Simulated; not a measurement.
# Mn2S4Na2, r2SCAN +U: a self-consistent calculation at fixed positions

Program: an electronic-structure code (development build), plane waves with its own PAW datasets. The cell is a known structure type with other elements put in, at an estimated volume. It was generated, and needn't be a real material.

## Input

Lengths are in Å, energies in eV and positions fractional. Keys for the starting density, mixing and convergence are left out.

```yaml
crystal:
  lattice:
    - [1.66423114, 2.8825324, 0.0]
    - [-1.66423114, 2.8825324, 0.0]
    - [0.0, -3.84337123, 13.93989495]
  atoms:
    - { symbol: Mn, position: [0.0, 0.0, 0.0] }
    - { symbol: Mn, position: [0.0, 0.0, 0.5] }
    - { symbol: S, position: [0.61, 0.61, 0.415] }
    - { symbol: S, position: [0.61, 0.61, 0.915] }
    - { symbol: Na, position: [0.83, 0.83, 0.245] }
    - { symbol: Na, position: [0.83, 0.83, 0.745] }
    - { symbol: S, position: [0.4, 0.4, 0.1] }
    - { symbol: S, position: [0.4, 0.4, 0.6] }
kpoints:
  mp_grid: { grid: [6, 6, 2], shift: [0.0, 0.0, 0.0] }
magnetization:
  spin_polarized: true
scf:
  occupations: { method: fermi_dirac }
hamiltonian:
  pseudopotentials: { kind: paw }
  xc: r2scan
  hubbard:
    projectors: all-electron-ortho-atomic
    sites: [{ species: Mn, l: d, u_eff: 5.67 }]
basis:
  ecutwfc: 500
```

## Result

- Free energy: -14411.1582 eV per cell, -1801.3948 eV per atom (its zero depends on the PAW datasets)
- Energy extrapolated to zero smearing: -14411.1046 eV per cell
- Valence electrons: 72
- k-points at the start of the run: 26
- Spin: collinear
- Total spin moment of the cell: about 8.0 μB

Electrons near each atom are the smooth valence density's integral over a sphere (radii in Å: Mn 1.40, S 1.32, Na 1.40). The spheres may overlap, only waves up to 11 Å⁻¹ are summed, and the values aren't ionic charges. The spin moments are the program's own, from other spheres that don't overlap.

| Atom | Electrons | Spin moment, μB |
|---|---|---|
| Mn 1 | 14.80 | 3.94 |
| Mn 2 | 14.80 | 3.94 |
| S 3 | 5.65 | -0.14 |
| S 4 | 5.65 | -0.14 |
| Na 5 | 8.30 | 0.02 |
| Na 6 | 8.30 | 0.02 |
| S 7 | 5.55 | -0.17 |
| S 8 | 5.55 | -0.17 |

Long-wave Fourier components of the smooth valence density, as its integral over the cell times exp(-iG·r), in electrons:

| h k l | d, Å | Re | Im |
|---|---|---|---|
| 0 0 2 | 6.970 | 19.3 | -1.86 |
| 0 0 4 | 3.485 | 27.0 | 3.52 |
| 0 1 0 | 2.856 | 18.5 | 11.8 |
| 1 0 0 | 2.856 | 18.5 | 11.8 |
| 1 1 -2 | 2.856 | 18.5 | -11.8 |
| 0 1 -2 | 2.779 | 15.1 | -10.8 |
| 1 0 -2 | 2.779 | 15.1 | -10.8 |
| 1 1 0 | 2.779 | 15.1 | 10.8 |
| 0 1 2 | 2.524 | 6.72 | -10.4 |
| 1 0 2 | 2.524 | 6.72 | -10.4 |
| 1 1 -4 | 2.524 | 6.72 | 10.4 |
| 0 1 -4 | 2.373 | 30.6 | 10.7 |
| 1 1 2 | 2.373 | 30.6 | -10.7 |
| 1 0 -4 | 2.373 | 30.6 | 10.7 |

This state isn't known to be the ground state.
